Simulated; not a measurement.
# Mo2Al2B2, r2SCAN: a self-consistent calculation at fixed positions

Program: an electronic-structure code (development build), plane waves with its own PAW datasets. The cell is strained, with displaced atoms. It was generated, and needn't be a real material.

## Input

Lengths are in Å, energies in eV and positions fractional. Keys for the starting density, mixing and convergence are left out.

```yaml
crystal:
  lattice:
    - [3.109538, -0.018002, 0.058103]
    - [1.593959, -6.836656, 0.084544]
    - [-0.056113, 0.024618, -3.093032]
  atoms:
    - { symbol: Mo, position: [0.085983, 0.836178, 0.786233] }
    - { symbol: Mo, position: [0.925273, 0.181045, 0.23954] }
    - { symbol: Al, position: [0.317944, 0.385967, 0.738479] }
    - { symbol: Al, position: [0.701478, 0.606594, 0.279309] }
    - { symbol: B, position: [0.470534, 0.067438, 0.748888] }
    - { symbol: B, position: [0.545951, 0.939867, 0.266587] }
kpoints:
  mp_grid: { grid: [6, 3, 6], shift: [0.5, 0.5, 0.0] }
magnetization:
  spin_polarized: false
scf:
  occupations: { method: gaussian, width: 0.1551 }
  lower_state_search: "off"
hamiltonian:
  pseudopotentials: { kind: paw }
  xc: r2scan
basis:
  ecutwfc: 500
```

## Result

- Free energy: -11331.3988 eV per cell, -1888.5665 eV per atom (its zero depends on the PAW datasets)
- Energy extrapolated to zero smearing: -11331.3904 eV per cell
- Valence electrons: 40
- k-points at the start of the run: 54
- Spin: not polarised

Electrons near each atom are the smooth valence density's integral over a sphere (radii in Å: Mo 1.40, Al 1.40, B 1.15). The spheres may overlap, only waves up to 11 Å⁻¹ are summed, and the values aren't ionic charges.

| Atom | Electrons |
|---|---|
| Mo 1 | 13.25 |
| Mo 2 | 13.28 |
| Al 3 | 2.74 |
| Al 4 | 2.57 |
| B 5 | 3.58 |
| B 6 | 3.54 |

Long-wave Fourier components of the smooth valence density, as the integral over the cell of the density times exp(-iG·r), in electrons:

| h k l | d, Å | Re | Im |
|---|---|---|---|
| 0 1 0 | 6.827 | 12.9 | -0.82 |
| 0 2 0 | 3.413 | -7.20 | 0.99 |
| 0 0 1 | 3.091 | 2.02 | -0.17 |
| 1 1 0 | 3.038 | 9.95 | -0.95 |
| 1 0 0 | 3.023 | 10.6 | -0.32 |
| 0 1 -1 | 2.833 | 12.2 | 0.31 |
| 0 1 1 | 2.799 | -10.1 | 1.49 |
| 1 2 0 | 2.580 | -2.66 | 0.35 |
| 1 -1 0 | 2.553 | -1.59 | 0.02 |
| 0 2 -1 | 2.309 | 6.87 | -0.23 |
| 0 3 0 | 2.276 | -9.84 | 1.69 |
| 0 2 1 | 2.273 | -8.37 | 1.72 |
| 1 1 -1 | 2.211 | 7.15 | -0.05 |
| 1 0 -1 | 2.197 | -3.77 | -0.14 |

This state isn't known to be the ground state.
